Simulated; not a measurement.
# Rh3Ta, r2SCAN: a self-consistent calculation at fixed positions

Program: an electronic-structure code (development build), plane waves with its own PAW datasets. The cell is a slab in vacuum. It was generated, and needn't be a real material.

## Input

Lengths are in Å, energies in eV and positions fractional. Keys for the starting density, mixing and convergence are left out.

```yaml
crystal:
  lattice:
    - [3.795829, 0.0, 0.0]
    - [-0.058819, -3.775392, 0.0]
    - [0.0, 0.0, 14.203399]
  atoms:
    - { symbol: Rh, position: [0.492236, 0.001245, 0.065119] }
    - { symbol: Rh, position: [0.995452, 0.504125, 0.065698] }
    - { symbol: Rh, position: [0.482804, 0.500793, 0.199044] }
    - { symbol: Ta, position: [0.998889, 0.006976, 0.19808] }
kpoints:
  mp_grid: { grid: [5, 5, 1], shift: [0.0, 0.0, 0.0] }
magnetization:
  spin_polarized: false
scf:
  occupations: { method: fermi_dirac }
  lower_state_search: "off"
hamiltonian:
  pseudopotentials: { kind: paw }
  xc: r2scan
basis:
  ecutwfc: 500
```

## Result

- Free energy: -29187.4037 eV per cell, -7296.8509 eV per atom (its zero depends on the PAW datasets)
- Energy extrapolated to zero smearing: -29187.3283 eV per cell
- Valence electrons: 64
- k-points at the start of the run: 13
- Spin: not polarised

Electrons near each atom are the smooth valence density's integral over a sphere (radii in Å: Rh 1.40, Ta 1.40). The spheres may overlap, only waves up to 11 Å⁻¹ are summed, and the values aren't ionic charges.

| Atom | Electrons |
|---|---|
| Rh 1 | 16.34 |
| Rh 2 | 16.35 |
| Rh 3 | 16.45 |
| Ta 4 | 11.13 |

Long-wave Fourier components of the smooth valence density, as its integral over the cell times exp(-iG·r), in electrons:

| h k l | d, Å | Re | Im |
|---|---|---|---|
| 0 0 1 | 14.203 | 39.7 | -40.9 |
| 0 0 2 | 7.102 | -0.26 | -38.9 |
| 0 0 3 | 4.734 | -10.3 | -13.2 |
| 1 0 0 | 3.795 | -4.46 | -1.59 |
| 0 1 0 | 3.775 | -4.54 | -0.07 |
| 1 0 1 | 3.667 | -2.64 | 3.53 |
| 1 0 -1 | 3.667 | 0.04 | -4.81 |
| 0 1 1 | 3.649 | -1.48 | 4.44 |
| 0 1 -1 | 3.649 | -1.11 | -4.22 |
| 0 0 4 | 3.551 | 3.37 | -5.00 |
| 1 0 2 | 3.347 | 2.60 | 3.15 |
| 1 0 -2 | 3.347 | 4.39 | -1.50 |
| 0 1 2 | 3.334 | 3.66 | 2.84 |
| 0 1 -2 | 3.334 | 3.68 | -2.13 |

This state isn't known to be the ground state.
